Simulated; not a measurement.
# NaSe, PBE: a self-consistent calculation at fixed positions

Program: an electronic-structure code (development build), plane waves with its own PAW datasets. The cell is a known structure type with other elements put in, then strained and with its atoms displaced. It was generated, and needn't be a real material.

## Input

Lengths are in Å, energies in eV and positions fractional. Keys for the starting density, mixing and convergence are left out.

```yaml
crystal:
  lattice:
    - [4.071433, 0.053947, 0.032949]
    - [1.56996, 3.825988, -0.006056]
    - [1.562933, 1.037024, 3.549284]
  atoms:
    - { symbol: Na, position: [0.997382, 0.991237, 0.006138] }
    - { symbol: Se, position: [0.501696, 0.480886, 0.505046] }
kpoints:
  mp_grid: { grid: [5, 5, 5], shift: [0.0, 0.0, 0.0] }
magnetization:
  spin_polarized: false
scf:
  occupations: { method: cold, width: 0.0674 }
  lower_state_search: "off"
hamiltonian:
  pseudopotentials: { kind: paw }
  xc: pbe
basis:
  ecutwfc: 420
```

## Result

- Free energy: -6956.3865 eV per cell, -3478.1933 eV per atom (its zero depends on the PAW datasets)
- Energy extrapolated to zero smearing: -6956.3857 eV per cell
- Valence electrons: 25
- k-points at the start of the run: 63
- Spin: not polarised

Electrons near each atom are the smooth valence density's integral over a sphere (radii in Å: Na 1.40, Se 1.40). The spheres may overlap, only waves up to 11 Å⁻¹ are summed, and the values aren't ionic charges.

| Atom | Electrons |
|---|---|
| Na 1 | 8.27 |
| Se 2 | 14.74 |

Long-wave Fourier components of the smooth valence density, as its integral over the cell times exp(-iG·r), in electrons:

| h k l | d, Å | Re | Im |
|---|---|---|---|
| 0 1 0 | 3.662 | -4.95 | -1.07 |
| 1 0 0 | 3.582 | -4.95 | 0.25 |
| 0 0 1 | 3.542 | -4.91 | 0.11 |
| 1 1 1 | 3.141 | -4.42 | -0.65 |
| 1 1 0 | 3.020 | 17.5 | 1.66 |
| 1 0 1 | 2.995 | 17.5 | -0.60 |
| 0 1 1 | 2.982 | 17.4 | 1.06 |
| 1 -1 0 | 2.263 | 14.3 | -1.35 |
| 0 1 -1 | 2.258 | 14.3 | 1.85 |
| 1 0 -1 | 2.215 | 14.2 | 0.49 |
| 1 2 1 | 2.040 | 13.2 | 2.04 |
| 2 1 1 | 2.016 | 13.2 | 0.79 |
| 1 1 2 | 1.990 | 13.1 | 0.33 |
| 1 -1 1 | 1.922 | -2.13 | 0.80 |

This state isn't known to be the ground state.
